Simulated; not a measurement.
# Si4Ta4Ir4, a composed functional: a self-consistent calculation at fixed positions

Program: an electronic-structure code (development build), plane waves with its own PAW datasets. The cell is disordered. It was generated, and needn't be a real material.

## Input

Lengths are in Å, energies in eV and positions fractional. Keys for the starting density, mixing and convergence are left out.

```yaml
crystal:
  lattice:
    - [5.018444, 0.371125, 0.387466]
    - [-1.194817, 6.119379, 0.094888]
    - [-0.029553, -1.340459, 5.645386]
  atoms:
    - { symbol: Si, position: [0.299435, 0.665798, 0.307649] }
    - { symbol: Si, position: [0.215898, 0.177319, 0.854276] }
    - { symbol: Si, position: [0.515458, 0.44317, 0.921488] }
    - { symbol: Si, position: [0.563756, 0.677311, 0.703516] }
    - { symbol: Ta, position: [0.747093, 0.137886, 0.002329] }
    - { symbol: Ta, position: [0.438231, 0.02986, 0.493259] }
    - { symbol: Ta, position: [0.021682, 0.52734, 0.963873] }
    - { symbol: Ta, position: [0.192689, 0.28511, 0.268616] }
    - { symbol: Ir, position: [0.013248, 0.739421, 0.626258] }
    - { symbol: Ir, position: [0.319028, 0.886014, 0.993716] }
    - { symbol: Ir, position: [0.674658, 0.489253, 0.334491] }
    - { symbol: Ir, position: [0.929174, 0.09778, 0.566991] }
kpoints:
  mp_grid: { grid: [4, 3, 3], shift: [0.5, 0.5, 0.5] }
magnetization:
  spin_polarized: false
scf:
  occupations: { method: fermi_dirac }
  lower_state_search: "off"
hamiltonian:
  pseudopotentials: { kind: paw }
  xc: { exchange: slater, correlation: pbe }
basis:
  ecutwfc: 420
```

## Result

- Free energy: -87063.0563 eV per cell, -7255.2547 eV per atom (its zero depends on the PAW datasets)
- Energy extrapolated to zero smearing: -87062.9213 eV per cell
- Valence electrons: 136
- k-points at the start of the run: 18
- Spin: not polarised

Electrons near each atom are the smooth valence density's integral over a sphere (radii in Å: Si 1.40, Ta 1.40, Ir 1.40). The spheres may overlap, only waves up to 11 Å⁻¹ are summed, and the values aren't ionic charges.

| Atom | Electrons |
|---|---|
| Si 1 | 4.69 |
| Si 2 | 5.23 |
| Si 3 | 4.38 |
| Si 4 | 4.40 |
| Ta 5 | 11.64 |
| Ta 6 | 11.68 |
| Ta 7 | 11.80 |
| Ta 8 | 11.87 |
| Ir 9 | 16.56 |
| Ir 10 | 16.61 |
| Ir 11 | 16.43 |
| Ir 12 | 16.55 |

Long-wave Fourier components of the smooth valence density, as the integral over the cell of the density times exp(-iG·r), in electrons:

| h k l | d, Å | Re | Im |
|---|---|---|---|
| 0 1 0 | 6.059 | 7.81 | -2.57 |
| 0 0 1 | 5.670 | -4.81 | -0.80 |
| 1 0 0 | 5.010 | 13.0 | -3.66 |
| 0 1 -1 | 4.646 | 10.1 | -14.5 |
| 1 -1 0 | 4.085 | -13.8 | -11.4 |
| 1 0 1 | 3.809 | -6.28 | 5.53 |
| 0 1 1 | 3.770 | -17.9 | 14.6 |
| 1 0 -1 | 3.702 | -5.78 | -24.4 |
| 1 1 0 | 3.670 | 5.50 | -8.56 |
| 1 -1 1 | 3.604 | -22.4 | -0.60 |
| 1 1 -1 | 3.239 | 10.7 | -7.21 |
| 1 -1 -1 | 3.085 | -20.0 | 12.5 |
| 0 2 0 | 3.030 | 8.87 | -9.77 |
| 1 1 1 | 2.945 | -15.7 | 0.99 |

This state isn't known to be the ground state.
